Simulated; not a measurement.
# Tl4Mn2Sn2Se8, a composed functional: a self-consistent calculation at fixed positions

Program: an electronic-structure code (development build), plane waves with its own PAW datasets. The cell is a slab in vacuum. It was generated, and needn't be a real material.

## Input

Lengths are in Å, energies in eV and positions fractional. Keys for the starting density, mixing and convergence are left out.

```yaml
crystal:
  lattice:
    - [6.749019, 0.0, 0.0]
    - [-1.67865, 6.312726, 0.0]
    - [0.0, 0.0, 25.47399293]
  atoms:
    - { symbol: Tl, position: [0.755913, 0.187657, 0.44542209] }
    - { symbol: Tl, position: [0.22363, 0.789628, 0.65644451] }
    - { symbol: Tl, position: [0.614831, 0.427586, 0.34817961] }
    - { symbol: Tl, position: [0.035633, 0.008531, 0.55601607] }
    - { symbol: Mn, position: [0.304161, 0.732853, 0.44460412] }
    - { symbol: Mn, position: [0.739419, 0.320845, 0.65639708] }
    - { symbol: Sn, position: [0.113971, 0.889585, 0.35006433] }
    - { symbol: Sn, position: [0.5551, 0.506372, 0.55085499] }
    - { symbol: Se, position: [0.242145, 0.076394, 0.43940725] }
    - { symbol: Se, position: [0.665684, 0.65261, 0.63774669] }
    - { symbol: Se, position: [0.696127, 0.696257, 0.45841919] }
    - { symbol: Se, position: [0.081469, 0.226447, 0.66632636] }
    - { symbol: Se, position: [0.155994, 0.507, 0.36005984] }
    - { symbol: Se, position: [0.511772, 0.099666, 0.56507816] }
    - { symbol: Se, position: [0.726546, 0.912383, 0.33367364] }
    - { symbol: Se, position: [0.162172, 0.518564, 0.53972203] }
kpoints:
  mp_grid: { grid: [3, 3, 1], shift: [0.5, 0.5, 0.0] }
magnetization:
  spin_polarized: false
scf:
  occupations: { method: fermi_dirac }
  lower_state_search: "off"
hamiltonian:
  pseudopotentials: { kind: paw }
  xc: { exchange: b88, correlation: none }
efield:
  axis: 3
  dipole_correction: true
basis:
  ecutwfc: 420
```

## Result

- Free energy: -108577.2227 eV per cell, -6786.0764 eV per atom (its zero depends on the PAW datasets)
- Energy extrapolated to zero smearing: -108576.8530 eV per cell
- Valence electrons: 238
- k-points at the start of the run: 5
- Spin: not polarised

Electrons near each atom are the smooth valence density's integral over a sphere (radii in Å: Tl 1.40, Mn 1.40, Sn 1.40, Se 1.40). The spheres may overlap, only waves up to 11 Å⁻¹ are summed, and the values aren't ionic charges.

| Atom | Electrons |
|---|---|
| Tl 1 | 11.17 |
| Tl 2 | 11.11 |
| Tl 3 | 11.15 |
| Tl 4 | 11.19 |
| Mn 5 | 14.07 |
| Mn 6 | 13.99 |
| Sn 7 | 12.18 |
| Sn 8 | 12.26 |
| Se 9 | 15.00 |
| Se 10 | 15.06 |
| Se 11 | 14.87 |
| Se 12 | 14.82 |
| Se 13 | 14.90 |
| Se 14 | 14.90 |
| Se 15 | 14.84 |
| Se 16 | 14.87 |

Long-wave Fourier components of the smooth valence density, as its integral over the cell times exp(-iG·r), in electrons:

| h k l | d, Å | Re | Im |
|---|---|---|---|
| 0 0 1 | 25.474 | -179 | 0.86 |
| 0 0 2 | 12.737 | 50.7 | 0.36 |
| 0 0 3 | 8.491 | 45.9 | -3.15 |
| 1 0 0 | 6.522 | -2.51 | -2.45 |
| 0 0 4 | 6.369 | -52.9 | 4.84 |
| 1 0 1 | 6.319 | 4.40 | 6.10 |
| 1 0 -1 | 6.319 | 10.8 | 6.28 |
| 0 1 0 | 6.313 | -4.85 | 10.3 |
| 0 1 1 | 6.127 | 23.1 | -18.8 |
| 0 1 -1 | 6.127 | -15.6 | 0.13 |
| 1 0 2 | 5.806 | -7.81 | -8.57 |
| 1 0 -2 | 5.806 | -25.5 | -17.3 |
| 0 1 2 | 5.656 | -22.2 | 18.0 |
| 0 1 -2 | 5.656 | 21.6 | -5.27 |

This state isn't known to be the ground state.
